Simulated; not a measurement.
# Ga2CaAl2, PBE: a self-consistent calculation at fixed positions

Program: an electronic-structure code (development build), plane waves with its own PAW datasets. The cell matches entry 8104451 of the Crystallography Open Database, at 0.998 times its volume per atom.

## Input

Lengths are in Å, energies in eV and positions fractional. Keys for the starting density, mixing and convergence are left out.

```yaml
crystal:
  lattice:
    - [0.0, 4.275629, 0.0]
    - [4.275629, 0.0, 0.0]
    - [2.137814, 2.137814, -5.504447]
  atoms:
    - { symbol: Ga, position: [0.38767, 0.38767, 0.22466] }
    - { symbol: Ga, position: [0.61233, 0.61233, 0.77534] }
    - { symbol: Ca, position: [0.0, 0.0, 0.0] }
    - { symbol: Al, position: [0.75, 0.25, 0.5] }
    - { symbol: Al, position: [0.25, 0.75, 0.5] }
kpoints:
  mp_grid: { grid: [5, 5, 3], shift: [0.0, 0.0, 0.0] }
magnetization:
  spin_polarized: false
scf:
  occupations: { method: fermi_dirac }
  lower_state_search: "off"
hamiltonian:
  pseudopotentials: { kind: paw }
  xc: pbe
basis:
  ecutwfc: 420
```

## Result

- Free energy: -10459.7002 eV per cell, -2091.9400 eV per atom (its zero depends on the PAW datasets)
- Energy extrapolated to zero smearing: -10459.6762 eV per cell
- Valence electrons: 42
- k-points at the start of the run: 24
- Spin: not polarised

Electrons near each atom are the smooth valence density's integral over a sphere (radii in Å: Ga 1.40, Ca 1.40, Al 1.40). The spheres may overlap, only waves up to 11 Å⁻¹ are summed, and the values aren't ionic charges.

| Atom | Electrons |
|---|---|
| Ga 1 | 12.26 |
| Ga 2 | 12.26 |
| Ca 3 | 8.41 |
| Al 4 | 2.09 |
| Al 5 | 2.09 |

Long-wave Fourier components of the smooth valence density, as its integral over the cell times exp(-iG·r), in electrons:

| h k l | d, Å | Re | Im |
|---|---|---|---|
| 0 0 1 | 5.504 | 7.92 | 0.00 |
| 0 1 1 | 3.986 | -9.01 | 0.00 |
| 1 0 1 | 3.986 | -9.01 | 0.00 |
| 0 1 0 | 3.986 | -9.02 | 0.00 |
| 1 0 0 | 3.986 | -9.02 | 0.00 |
| 1 1 1 | 3.023 | 22.8 | 0.00 |
| 1 -1 0 | 3.023 | 22.8 | 0.00 |
| 0 1 2 | 2.785 | 14.3 | 0.00 |
| 1 0 2 | 2.785 | 14.3 | 0.00 |
| 0 1 -1 | 2.785 | 14.3 | 0.00 |
| 1 0 -1 | 2.785 | 14.3 | 0.00 |
| 0 0 2 | 2.752 | -10.7 | 0.00 |
| 1 1 0 | 2.650 | 8.11 | 0.00 |
| 1 1 2 | 2.650 | 8.11 | 0.00 |

This state isn't known to be the ground state.
